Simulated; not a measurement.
# Co2La4Ge2S2F2, a composed functional: a self-consistent calculation at fixed positions

Program: an electronic-structure code (development build), plane waves with its own PAW datasets. The cell is a stack of two films. It was generated, and needn't be a real material.

## Input

Lengths are in Å, energies in eV and positions fractional. Keys for the starting density, mixing and convergence are left out.

```yaml
crystal:
  lattice:
    - [4.094555, -0.031114, -0.103377]
    - [0.031114, -4.107288, -0.041171]
    - [-0.366036, 0.145778, 14.471087]
  atoms:
    - { symbol: Co, position: [0.588558, 0.542262, 0.461584] }
    - { symbol: Co, position: [0.076136, 0.024974, 0.465331] }
    - { symbol: La, position: [0.050746, 0.509573, 0.121375] }
    - { symbol: La, position: [0.581047, 0.030821, 0.296158] }
    - { symbol: Ge, position: [0.024225, 0.547242, 0.361609] }
    - { symbol: Ge, position: [0.466036, 0.092985, 0.036864] }
    - { symbol: La, position: [0.306093, 0.140952, 0.857455] }
    - { symbol: La, position: [0.817405, 0.669186, 0.642538] }
    - { symbol: S, position: [0.3175, 0.132591, 0.594974] }
    - { symbol: S, position: [0.819199, 0.642938, 0.908513] }
    - { symbol: F, position: [0.327148, 0.64039, 0.750449] }
    - { symbol: F, position: [0.790965, 0.187391, 0.75515] }
kpoints:
  mp_grid: { grid: [5, 5, 2], shift: [0.0, 0.0, 0.5] }
magnetization:
  spin_polarized: false
scf:
  occupations: { method: gaussian, width: 0.0635 }
  lower_state_search: "off"
hamiltonian:
  pseudopotentials: { kind: paw }
  xc: { exchange: rpbe, correlation: vwn5 }
basis:
  ecutwfc: 420
```

## Result

- Free energy: -47790.1717 eV per cell, -3982.5143 eV per atom (its zero depends on the PAW datasets)
- Energy extrapolated to zero smearing: -47790.1613 eV per cell
- Valence electrons: 132
- k-points at the start of the run: 25
- Spin: not polarised

Electrons near each atom are the smooth valence density's integral over a sphere (radii in Å: Co 1.39, La 1.40, Ge 1.40, S 1.32, F 0.96). The spheres may overlap, only waves up to 11 Å⁻¹ are summed, and the values aren't ionic charges.

| Atom | Electrons |
|---|---|
| Co 1 | 16.49 |
| Co 2 | 16.74 |
| La 3 | 8.32 |
| La 4 | 8.36 |
| Ge 5 | 13.25 |
| Ge 6 | 13.07 |
| La 7 | 8.26 |
| La 8 | 8.23 |
| S 9 | 5.61 |
| S 10 | 5.42 |
| F 11 | 6.76 |
| F 12 | 6.77 |

Long-wave Fourier components of the smooth valence density, as its integral over the cell times exp(-iG·r), in electrons:

| h k l | d, Å | Re | Im |
|---|---|---|---|
| 0 0 1 | 14.455 | -23.2 | -1.93 |
| 0 0 2 | 7.228 | 18.0 | 17.6 |
| 0 0 3 | 4.818 | -3.22 | -31.4 |
| 0 1 0 | 4.106 | -1.58 | -2.38 |
| 1 0 0 | 4.090 | 0.24 | -1.64 |
| 1 0 -1 | 3.989 | -12.7 | 0.46 |
| 0 1 -1 | 3.970 | 8.55 | -14.4 |
| 0 1 1 | 3.930 | 10.7 | -6.36 |
| 1 0 1 | 3.885 | -13.1 | -10.8 |
| 1 0 -2 | 3.639 | -5.08 | -9.87 |
| 0 0 4 | 3.614 | 6.91 | 3.60 |
| 0 1 -2 | 3.601 | 8.88 | 2.00 |
| 0 1 2 | 3.541 | 5.21 | -7.61 |
| 1 0 2 | 3.485 | -5.11 | 2.90 |

This state isn't known to be the ground state.
